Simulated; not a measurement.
# N4S4C4Eu2, PBE: a self-consistent calculation at fixed positions

Program: an electronic-structure code (development build), plane waves with its own PAW datasets. The cell matches entry 1532302 of the Crystallography Open Database, at 0.992 times its volume per atom.

## Input

Lengths are in Å, energies in eV and positions fractional. Keys for the starting density, mixing and convergence are left out.

```yaml
crystal:
  lattice:
    - [4.883979, 3.295552, 0.0]
    - [4.883979, -3.295552, 0.0]
    - [0.224335, 0.0, -8.13305]
  atoms:
    - { symbol: "N", position: [0.7179, 0.1629, 0.4466] }
    - { symbol: "N", position: [0.8371, 0.2821, 0.0534] }
    - { symbol: "N", position: [0.2821, 0.8371, 0.5534] }
    - { symbol: "N", position: [0.1629, 0.7179, 0.9466] }
    - { symbol: S, position: [0.2408, 0.3502, 0.3258] }
    - { symbol: S, position: [0.6498, 0.7592, 0.1742] }
    - { symbol: S, position: [0.7592, 0.6498, 0.6742] }
    - { symbol: S, position: [0.3502, 0.2408, 0.8258] }
    - { symbol: C, position: [0.5194, 0.2444, 0.398] }
    - { symbol: C, position: [0.7556, 0.4806, 0.102] }
    - { symbol: C, position: [0.4806, 0.7556, 0.602] }
    - { symbol: C, position: [0.2444, 0.5194, 0.898] }
    - { symbol: Eu, position: [0.09767, 0.90233, 0.25] }
    - { symbol: Eu, position: [0.90233, 0.09767, 0.75] }
kpoints:
  mp_grid: { grid: [4, 4, 3], shift: [0.5, 0.5, 0.0] }
magnetization:
  spin_polarized: false
scf:
  occupations: { method: fermi_dirac }
  lower_state_search: "off"
hamiltonian:
  pseudopotentials: { kind: paw }
  xc: pbe
basis:
  ecutwfc: 420
```

## Result

- Free energy: -23672.5060 eV per cell, -1690.8933 eV per atom (its zero depends on the PAW datasets)
- Energy extrapolated to zero smearing: -23671.5913 eV per cell
- Valence electrons: 94
- k-points at the start of the run: 16
- Spin: not polarised

Electrons near each atom are the smooth valence density's integral over a sphere (radii in Å: N 1.02, S 1.32, C 1.06, Eu 1.40). The spheres may overlap, only waves up to 11 Å⁻¹ are summed, and the values aren't ionic charges.

| Atom | Electrons |
|---|---|
| N 1 | 5.37 |
| N 2 | 5.37 |
| N 3 | 5.37 |
| N 4 | 5.37 |
| S 5 | 5.67 |
| S 6 | 5.67 |
| S 7 | 5.67 |
| S 8 | 5.67 |
| C 9 | 4.89 |
| C 10 | 4.89 |
| C 11 | 4.89 |
| C 12 | 4.89 |
| Eu 13 | 14.69 |
| Eu 14 | 14.69 |

Long-wave Fourier components of the smooth valence density, as its integral over the cell times exp(-iG·r), in electrons:

| h k l | d, Å | Re | Im |
|---|---|---|---|
| 0 1 0 | 5.463 | 14.1 | 0.00 |
| 1 0 0 | 5.463 | 14.1 | 0.00 |
| 1 1 0 | 4.882 | 25.4 | 0.00 |
| 0 1 1 | 4.568 | -1.28 | 0.00 |
| 1 0 1 | 4.568 | 1.28 | 0.00 |
| 0 1 -1 | 4.503 | -15.1 | 0.00 |
| 1 0 -1 | 4.503 | 15.1 | 0.00 |
| 0 0 2 | 4.066 | -16.6 | 0.00 |
| 1 -1 0 | 3.296 | 1.34 | 0.00 |
| 0 1 2 | 3.286 | -2.31 | 0.00 |
| 1 0 2 | 3.286 | -2.31 | 0.00 |
| 0 1 -2 | 3.238 | -26.5 | 0.00 |
| 1 0 -2 | 3.238 | -26.5 | 0.00 |
| 1 1 2 | 3.168 | -26.3 | 0.00 |

This state isn't known to be the ground state.
